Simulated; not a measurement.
# Cd4Ca2, a composed functional: a self-consistent calculation at fixed positions

Program: an electronic-structure code (development build), plane waves with its own PAW datasets. The cell is a known structure type with other elements put in, then strained and with its atoms displaced. It was generated, and needn't be a real material.

## Input

Lengths are in Å, energies in eV and positions fractional. Keys for the starting density, mixing and convergence are left out.

```yaml
crystal:
  lattice:
    - [3.995077, -0.024606, -0.000856]
    - [-0.024606, 4.023546, -0.001716]
    - [-0.001749, -0.003506, 8.250974]
  atoms:
    - { symbol: Cd, position: [0.039679, 0.0208, 0.028082] }
    - { symbol: Cd, position: [0.497863, 0.433179, 0.01447] }
    - { symbol: Cd, position: [0.440756, 0.033266, 0.634618] }
    - { symbol: Cd, position: [0.048209, 0.539237, 0.354232] }
    - { symbol: Ca, position: [0.45133, 0.975373, 0.296248] }
    - { symbol: Ca, position: [0.97203, 0.430103, 0.736884] }
kpoints:
  mp_grid: { grid: [5, 5, 2], shift: [0.5, 0.0, 0.0] }
magnetization:
  spin_polarized: false
scf:
  occupations: { method: fermi_dirac }
  lower_state_search: "off"
hamiltonian:
  pseudopotentials: { kind: paw }
  xc:
    exchange: { pbe: { weight: 1.0, kappa: 0.629, mu: 0.1813 } }
    correlation: pbe
basis:
  ecutwfc: 420
```

## Result

- Free energy: -36489.6238 eV per cell, -6081.6040 eV per atom (its zero depends on the PAW datasets)
- Energy extrapolated to zero smearing: -36489.5735 eV per cell
- Valence electrons: 100
- k-points at the start of the run: 26
- Spin: not polarised

Electrons near each atom are the smooth valence density's integral over a sphere (radii in Å: Cd 1.40, Ca 1.40). The spheres may overlap, only waves up to 11 Å⁻¹ are summed, and the values aren't ionic charges.

| Atom | Electrons |
|---|---|
| Cd 1 | 18.99 |
| Cd 2 | 18.97 |
| Cd 3 | 18.87 |
| Cd 4 | 18.90 |
| Ca 5 | 8.82 |
| Ca 6 | 8.65 |

Long-wave Fourier components of the smooth valence density, as its integral over the cell times exp(-iG·r), in electrons:

| h k l | d, Å | Re | Im |
|---|---|---|---|
| 0 0 1 | 8.251 | 9.97 | -5.52 |
| 0 0 2 | 4.125 | 11.9 | -6.11 |
| 0 1 0 | 4.023 | 1.97 | -9.81 |
| 1 0 0 | 3.995 | 0.06 | -15.4 |
| 0 1 -1 | 3.618 | -9.27 | -17.5 |
| 0 1 1 | 3.615 | 6.85 | 0.99 |
| 1 0 -1 | 3.596 | 4.26 | 13.8 |
| 1 0 1 | 3.595 | -1.99 | -7.84 |
| 0 1 -2 | 2.882 | 10.7 | 17.7 |
| 0 1 2 | 2.879 | -5.68 | -29.2 |
| 1 0 -2 | 2.870 | -2.59 | -19.5 |
| 1 0 2 | 2.869 | -4.66 | 17.1 |
| 1 -1 0 | 2.852 | -9.39 | -12.5 |
| 1 1 0 | 2.818 | -9.08 | -0.09 |

This state isn't known to be the ground state.
